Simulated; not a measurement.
# Au2Cs2S6, a composed functional: a self-consistent calculation at fixed positions

Program: an electronic-structure code (development build), plane waves with its own PAW datasets. The cell is a known structure type with other elements put in, at an estimated volume. It was generated, and needn't be a real material.

## Input

Lengths are in Å, energies in eV and positions fractional. Keys for the starting density, mixing and convergence are left out.

```yaml
crystal:
  lattice:
    - [2.959842, 3.481568, 5.181013]
    - [2.959842, -3.481568, 5.181013]
    - [7.659273, 0.0, 0.0]
  atoms:
    - { symbol: Au, position: [0.0, 0.0, 0.0] }
    - { symbol: Au, position: [0.5, 0.5, 0.5] }
    - { symbol: Cs, position: [0.7328, 0.7328, 0.7643] }
    - { symbol: Cs, position: [0.2672, 0.2672, 0.2357] }
    - { symbol: S, position: [0.27012, 0.80132, 0.18228] }
    - { symbol: S, position: [0.19868, 0.72988, 0.81772] }
    - { symbol: S, position: [0.72988, 0.19868, 0.81772] }
    - { symbol: S, position: [0.80132, 0.27012, 0.18228] }
    - { symbol: S, position: [0.71716, 0.71716, 0.35074] }
    - { symbol: S, position: [0.28284, 0.28284, 0.64926] }
kpoints:
  mp_grid: { grid: [3, 3, 3], shift: [0.5, 0.5, 0.5] }
magnetization:
  spin_polarized: false
scf:
  occupations: { method: cold, width: 0.0459 }
  lower_state_search: "off"
hamiltonian:
  pseudopotentials: { kind: paw }
  xc: { exchange: r2scan, correlation: pbe }
basis:
  ecutwfc: 500
```

## Result

- Free energy: -43127.7523 eV per cell, -4312.7752 eV per atom (its zero depends on the PAW datasets)
- Energy extrapolated to zero smearing: -43127.7511 eV per cell
- Valence electrons: 92
- k-points at the start of the run: 10
- Spin: not polarised

Electrons near each atom are the smooth valence density's integral over a sphere (radii in Å: Au 1.40, Cs 1.40, S 1.32). The spheres may overlap, only waves up to 11 Å⁻¹ are summed, and the values aren't ionic charges.

| Atom | Electrons |
|---|---|
| Au 1 | 18.08 |
| Au 2 | 17.86 |
| Cs 3 | 6.72 |
| Cs 4 | 6.72 |
| S 5 | 5.17 |
| S 6 | 5.17 |
| S 7 | 5.17 |
| S 8 | 5.17 |
| S 9 | 5.22 |
| S 10 | 5.22 |

Long-wave Fourier components of the smooth valence density, as its integral over the cell times exp(-iG·r), in electrons:

| h k l | d, Å | Re | Im |
|---|---|---|---|
| 0 0 1 | 6.651 | 3.63 | 0.00 |
| 0 1 0 | 5.779 | -1.55 | 0.00 |
| 1 0 0 | 5.779 | -1.55 | 0.00 |
| 1 1 1 | 5.673 | 3.24 | 0.00 |
| 1 1 0 | 5.181 | 27.9 | 0.00 |
| 0 1 1 | 5.120 | 28.2 | 0.00 |
| 1 0 1 | 5.120 | 28.2 | 0.00 |
| 0 1 -1 | 3.865 | 32.6 | 0.00 |
| 1 0 -1 | 3.865 | 32.6 | 0.00 |
| 1 1 2 | 3.777 | 27.7 | 0.00 |
| 1 -1 0 | 3.482 | 27.5 | 0.00 |
| 1 2 1 | 3.453 | 26.6 | 0.00 |
| 2 1 1 | 3.453 | 26.6 | 0.00 |
| 1 1 -1 | 3.358 | 12.4 | 0.00 |

This state isn't known to be the ground state.
